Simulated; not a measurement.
# Sn2Cd6, a composed functional: a self-consistent calculation at fixed positions

Program: an electronic-structure code (development build), plane waves with its own PAW datasets. The cell is a known structure type with other elements put in, then strained and with its atoms displaced. It was generated, and needn't be a real material.

## Input

Lengths are in Å, energies in eV and positions fractional. Keys for the starting density, mixing and convergence are left out.

```yaml
crystal:
  lattice:
    - [5.693429, -0.032124, 0.021139]
    - [-0.032124, 5.789949, -0.038695]
    - [0.021139, -0.038695, 5.876618]
  atoms:
    - { symbol: Sn, position: [0.009997, 0.998015, 0.009383] }
    - { symbol: Sn, position: [0.485774, 0.509518, 0.47755] }
    - { symbol: Cd, position: [0.23317, 0.014287, 0.51735] }
    - { symbol: Cd, position: [0.486843, 0.756774, 0.030959] }
    - { symbol: Cd, position: [0.762981, 0.004064, 0.482519] }
    - { symbol: Cd, position: [0.47204, 0.250931, 0.982609] }
    - { symbol: Cd, position: [0.988288, 0.529048, 0.760313] }
    - { symbol: Cd, position: [0.995179, 0.478831, 0.221774] }
kpoints:
  mp_grid: { grid: [3, 3, 3], shift: [0.0, 0.5, 0.5] }
magnetization:
  spin_polarized: false
scf:
  occupations: { method: fermi_dirac, width: 0.0771 }
  lower_state_search: "off"
hamiltonian:
  pseudopotentials: { kind: paw }
  xc: { exchange: r2scan, correlation: pbesol }
basis:
  ecutwfc: 500
```

## Result

- Free energy: -61755.8958 eV per cell, -7719.4870 eV per atom (its zero depends on the PAW datasets)
- Energy extrapolated to zero smearing: -61755.8702 eV per cell
- Valence electrons: 148
- k-points at the start of the run: 14
- Spin: not polarised

Electrons near each atom are the smooth valence density's integral over a sphere (radii in Å: Sn 1.40, Cd 1.40). The spheres may overlap, only waves up to 11 Å⁻¹ are summed, and the values aren't ionic charges.

| Atom | Electrons |
|---|---|
| Sn 1 | 12.21 |
| Sn 2 | 12.16 |
| Cd 3 | 18.71 |
| Cd 4 | 18.70 |
| Cd 5 | 18.69 |
| Cd 6 | 18.68 |
| Cd 7 | 18.68 |
| Cd 8 | 18.71 |

Long-wave Fourier components of the smooth valence density, as its integral over the cell times exp(-iG·r), in electrons:

| h k l | d, Å | Re | Im |
|---|---|---|---|
| 0 0 1 | 5.876 | 4.15 | -3.62 |
| 0 1 0 | 5.789 | 1.03 | -0.34 |
| 1 0 0 | 5.693 | 3.62 | -4.46 |
| 0 1 -1 | 4.152 | -14.6 | 0.36 |
| 1 0 1 | 4.104 | -7.42 | -1.25 |
| 0 1 1 | 4.097 | -14.5 | 1.52 |
| 1 -1 0 | 4.082 | -6.11 | -1.23 |
| 1 0 -1 | 4.074 | -12.7 | -6.05 |
| 1 1 0 | 4.037 | -11.2 | -1.36 |
| 1 -1 1 | 3.375 | 6.62 | -2.98 |
| 1 1 -1 | 3.334 | -1.95 | 1.64 |
| 1 -1 -1 | 3.330 | -18.7 | -1.54 |
| 1 1 1 | 3.321 | -12.0 | -3.51 |
| 0 0 2 | 2.938 | 41.2 | -3.75 |

This state isn't known to be the ground state.
